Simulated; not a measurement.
# P2Cs2H4O8, r2SCAN: a self-consistent calculation at fixed positions

Program: an electronic-structure code (development build), plane waves with its own PAW datasets. The cell is a known structure type with other elements put in, then strained and with its atoms displaced. It was generated, and needn't be a real material.

## Input

Lengths are in Å, energies in eV and positions fractional. Keys for the starting density, mixing and convergence are left out.

```yaml
crystal:
  lattice:
    - [6.255349, 0.052792, 4.675292]
    - [0.029596, 6.31922, 0.031825]
    - [-1.596027, 0.015825, 4.663312]
  atoms:
    - { symbol: P, position: [0.237667, 0.741175, 0.297198] }
    - { symbol: P, position: [0.745736, 0.243839, 0.728903] }
    - { symbol: Cs, position: [0.249637, 0.244421, 0.779433] }
    - { symbol: Cs, position: [0.729048, 0.760997, 0.22847] }
    - { symbol: H, position: [0.412524, 0.763863, 0.776279] }
    - { symbol: H, position: [0.580742, 0.273117, 0.214347] }
    - { symbol: O, position: [0.39923, 0.750969, 0.983952] }
    - { symbol: O, position: [0.602612, 0.25414, 0.991062] }
    - { symbol: O, position: [0.333601, 0.745097, 0.52205] }
    - { symbol: O, position: [0.663256, 0.271246, 0.492818] }
    - { symbol: H, position: [0.002881, 0.503679, 0.489804] }
    - { symbol: H, position: [0.996656, 0.006099, 0.494857] }
    - { symbol: O, position: [0.130397, 0.563249, 0.311162] }
    - { symbol: O, position: [0.864783, 0.048233, 0.721668] }
    - { symbol: O, position: [0.87449, 0.440654, 0.72249] }
    - { symbol: O, position: [0.122146, 0.946123, 0.287087] }
kpoints:
  mp_grid: { grid: [3, 3, 4], shift: [0.5, 0.0, 0.0] }
magnetization:
  spin_polarized: false
scf:
  occupations: { method: gaussian, width: 0.0104 }
  lower_state_search: "off"
hamiltonian:
  pseudopotentials: { kind: paw }
  xc: r2scan
basis:
  ecutwfc: 500
```

## Result

- Free energy: -17510.6109 eV per cell, -1094.4132 eV per atom (its zero depends on the PAW datasets)
- Energy extrapolated to zero smearing: -17510.6109 eV per cell
- Valence electrons: 80
- k-points at the start of the run: 19
- Spin: not polarised

Electrons near each atom are the smooth valence density's integral over a sphere (radii in Å: P 1.39, Cs 1.40, H 0.66, O 0.95). The spheres may overlap, only waves up to 11 Å⁻¹ are summed, and the values aren't ionic charges.

| Atom | Electrons |
|---|---|
| P 1 | 9.88 |
| P 2 | 10.34 |
| Cs 3 | 6.69 |
| Cs 4 | 6.70 |
| H 5 | 0.96 |
| H 6 | 0.78 |
| O 7 | 5.97 |
| O 8 | 6.15 |
| O 9 | 5.93 |
| O 10 | 5.94 |
| H 11 | 0.73 |
| H 12 | 0.70 |
| O 13 | 6.15 |
| O 14 | 5.96 |
| O 15 | 5.88 |
| O 16 | 5.93 |

Long-wave Fourier components of the smooth valence density, as its integral over the cell times exp(-iG·r), in electrons:

| h k l | d, Å | Re | Im |
|---|---|---|---|
| 1 0 0 | 7.432 | 0.36 | 0.19 |
| 0 1 0 | 6.319 | -0.21 | 0.39 |
| 1 1 0 | 4.843 | 17.5 | -0.04 |
| 1 -1 0 | 4.785 | -16.2 | 0.39 |
| 0 0 1 | 4.691 | -5.81 | 1.88 |
| 1 0 1 | 4.666 | -16.8 | 0.72 |
| 1 1 1 | 3.771 | -0.18 | -0.56 |
| 0 1 1 | 3.771 | 19.0 | -1.21 |
| 0 1 -1 | 3.762 | -16.0 | -0.99 |
| 1 -1 1 | 3.736 | 0.44 | -1.20 |
| 2 0 0 | 3.716 | -13.9 | -1.64 |
| 1 0 -1 | 3.510 | 0.98 | 1.59 |
| 2 0 1 | 3.478 | -15.7 | 0.54 |
| 2 1 0 | 3.220 | -10.7 | 0.78 |

This state isn't known to be the ground state.
